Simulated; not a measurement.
# Ga2Pt2Ni2, PBE: a self-consistent calculation at fixed positions

Program: an electronic-structure code (development build), plane waves with its own PAW datasets. The cell is a known structure type with other elements put in, at an estimated volume. It was generated, and needn't be a real material.

## Input

Lengths are in Å, energies in eV and positions fractional. Keys for the starting density, mixing and convergence are left out.

```yaml
crystal:
  lattice:
    - [4.293887, 0.0, 0.0]
    - [-2.146943, 3.718617, 0.0]
    - [0.0, 0.0, 5.53205]
  atoms:
    - { symbol: Ga, position: [0.3333, 0.6667, 0.75] }
    - { symbol: Ga, position: [0.6666, 0.3333, 0.25] }
    - { symbol: Pt, position: [0.3333, 0.6667, 0.25] }
    - { symbol: Pt, position: [0.6666, 0.3333, 0.75] }
    - { symbol: Ni, position: [0.0, 0.0, 0.0] }
    - { symbol: Ni, position: [0.0, 0.0, 0.5] }
kpoints:
  mp_grid: { grid: [5, 5, 3], shift: [0.0, 0.0, 0.0] }
magnetization:
  spin_polarized: false
scf:
  occupations: { method: cold, width: 0.1713 }
  lower_state_search: "off"
hamiltonian:
  pseudopotentials: { kind: paw }
  xc: pbe
basis:
  ecutwfc: 420
```

## Result

- Free energy: -44293.7769 eV per cell, -7382.2961 eV per atom (its zero depends on the PAW datasets)
- Energy extrapolated to zero smearing: -44293.7945 eV per cell
- Valence electrons: 98
- k-points at the start of the run: 18
- Spin: not polarised

Electrons near each atom are the smooth valence density's integral over a sphere (radii in Å: Ga 1.40, Pt 1.40, Ni 1.38). The spheres may overlap, only waves up to 11 Å⁻¹ are summed, and the values aren't ionic charges.

| Atom | Electrons |
|---|---|
| Ga 1 | 12.32 |
| Ga 2 | 12.32 |
| Pt 3 | 17.04 |
| Pt 4 | 17.04 |
| Ni 5 | 17.37 |
| Ni 6 | 17.37 |

Long-wave Fourier components of the smooth valence density, as its integral over the cell times exp(-iG·r), in electrons:

| h k l | d, Å | Re | Im |
|---|---|---|---|
| 0 1 0 | 3.719 | 6.86 | 0.00 |
| 1 0 0 | 3.719 | 6.85 | -0.01 |
| 1 -1 0 | 3.719 | 6.85 | -0.01 |
| 0 1 1 | 3.086 | 3.37 | 0.00 |
| 0 1 -1 | 3.086 | -3.37 | 0.00 |
| 1 0 1 | 3.086 | -3.37 | 0.00 |
| 1 0 -1 | 3.086 | 3.37 | 0.00 |
| 1 -1 1 | 3.086 | 3.37 | 0.00 |
| 1 -1 -1 | 3.086 | -3.37 | 0.00 |
| 0 0 2 | 2.766 | -11.2 | 0.00 |
| 0 1 2 | 2.219 | 37.7 | 0.00 |
| 0 1 -2 | 2.219 | 37.7 | 0.00 |
| 1 0 2 | 2.219 | 37.7 | 0.00 |
| 1 0 -2 | 2.219 | 37.7 | 0.00 |

This state isn't known to be the ground state.
